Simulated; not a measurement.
# W2Li2O8Ni, r2SCAN +U: a self-consistent calculation at fixed positions

Program: an electronic-structure code (development build), plane waves with its own PAW datasets. The cell matches entry 4002304 of the Crystallography Open Database, at 1.006 times its volume per atom.

## Input

Lengths are in Å, energies in eV and positions fractional. Keys for the starting density, mixing and convergence are left out.

```yaml
crystal:
  lattice:
    - [4.917313, 0.0, 0.0]
    - [-2.41237, 5.069022, 0.0]
    - [0.151157, 2.190675, 5.425008]
  atoms:
    - { symbol: W, position: [0.2643, 0.5337, 0.6649] }
    - { symbol: W, position: [0.7357, 0.4663, 0.3351] }
    - { symbol: Li, position: [0.027, 0.072, 0.254] }
    - { symbol: Li, position: [0.973, 0.928, 0.746] }
    - { symbol: O, position: [0.9678, 0.2421, 0.9231] }
    - { symbol: O, position: [0.0322, 0.7579, 0.0769] }
    - { symbol: O, position: [0.5136, 0.7499, 0.81] }
    - { symbol: O, position: [0.4864, 0.2501, 0.19] }
    - { symbol: O, position: [0.5482, 0.7218, 0.3299] }
    - { symbol: O, position: [0.4518, 0.2782, 0.6701] }
    - { symbol: O, position: [0.0437, 0.7276, 0.543] }
    - { symbol: O, position: [0.9563, 0.2724, 0.457] }
    - { symbol: Ni, position: [0.5, 0.0, 0.0] }
kpoints:
  mp_grid: { grid: [4, 4, 4], shift: [0.0, 0.0, 0.0] }
magnetization:
  spin_polarized: false
scf:
  occupations: { method: gaussian, width: 0.0361 }
  lower_state_search: "off"
hamiltonian:
  pseudopotentials: { kind: paw }
  xc: r2scan
  hubbard:
    projectors: all-electron-ortho-atomic
    sites:
      - { species: Ni, l: d, u_eff: 1.05 }
      - { species: W, l: d, u_eff: 3.53 }
basis:
  ecutwfc: 500
```

## Result

- Free energy: -31596.6010 eV per cell, -2430.5078 eV per atom (its zero depends on the PAW datasets)
- Energy extrapolated to zero smearing: -31596.5980 eV per cell
- Valence electrons: 100
- k-points at the start of the run: 36
- Spin: not polarised

Electrons near each atom are the smooth valence density's integral over a sphere (radii in Å: W 1.40, Li 1.40, O 0.95, Ni 1.38). The spheres may overlap, only waves up to 11 Å⁻¹ are summed, and the values aren't ionic charges.

| Atom | Electrons |
|---|---|
| W 1 | 13.54 |
| W 2 | 13.54 |
| Li 3 | 3.48 |
| Li 4 | 3.48 |
| O 5 | 5.81 |
| O 6 | 5.81 |
| O 7 | 5.81 |
| O 8 | 5.81 |
| O 9 | 5.80 |
| O 10 | 5.80 |
| O 11 | 5.82 |
| O 12 | 5.82 |
| Ni 13 | 17.50 |

Eigenvalues of the Hubbard occupation matrices (for one spin):

- W 1 5d: 0.33 0.34 0.35 0.39 0.39
- W 2 5d: 0.33 0.34 0.35 0.39 0.39
- Ni 13 3d: 0.53 0.70 0.99 0.99 0.99

Long-wave Fourier components of the smooth valence density, as the integral over the cell of the density times exp(-iG·r), in electrons:

| h k l | d, Å | Re | Im |
|---|---|---|---|
| 0 0 1 | 5.425 | 2.85 | 0.00 |
| 0 1 0 | 4.700 | -2.83 | 0.00 |
| 0 1 1 | 4.478 | 23.8 | 0.00 |
| 1 -1 0 | 4.357 | -13.5 | 0.00 |
| 1 0 0 | 4.355 | -12.7 | 0.00 |
| 1 0 1 | 3.774 | 2.15 | 0.00 |
| 1 -1 -1 | 3.682 | 4.09 | 0.00 |
| 1 -1 1 | 3.170 | -27.4 | 0.00 |
| 1 0 -1 | 3.113 | -26.2 | 0.00 |
| 0 1 -1 | 3.034 | 25.9 | 0.00 |
| 0 1 2 | 2.858 | 17.3 | 0.00 |
| 1 1 1 | 2.759 | -24.5 | 0.00 |
| 1 -2 -1 | 2.723 | -23.7 | 0.00 |
| 0 0 2 | 2.712 | 4.51 | 0.00 |

This state isn't known to be the ground state. Spin polarisation was switched off, and a magnetic state may lie much lower.
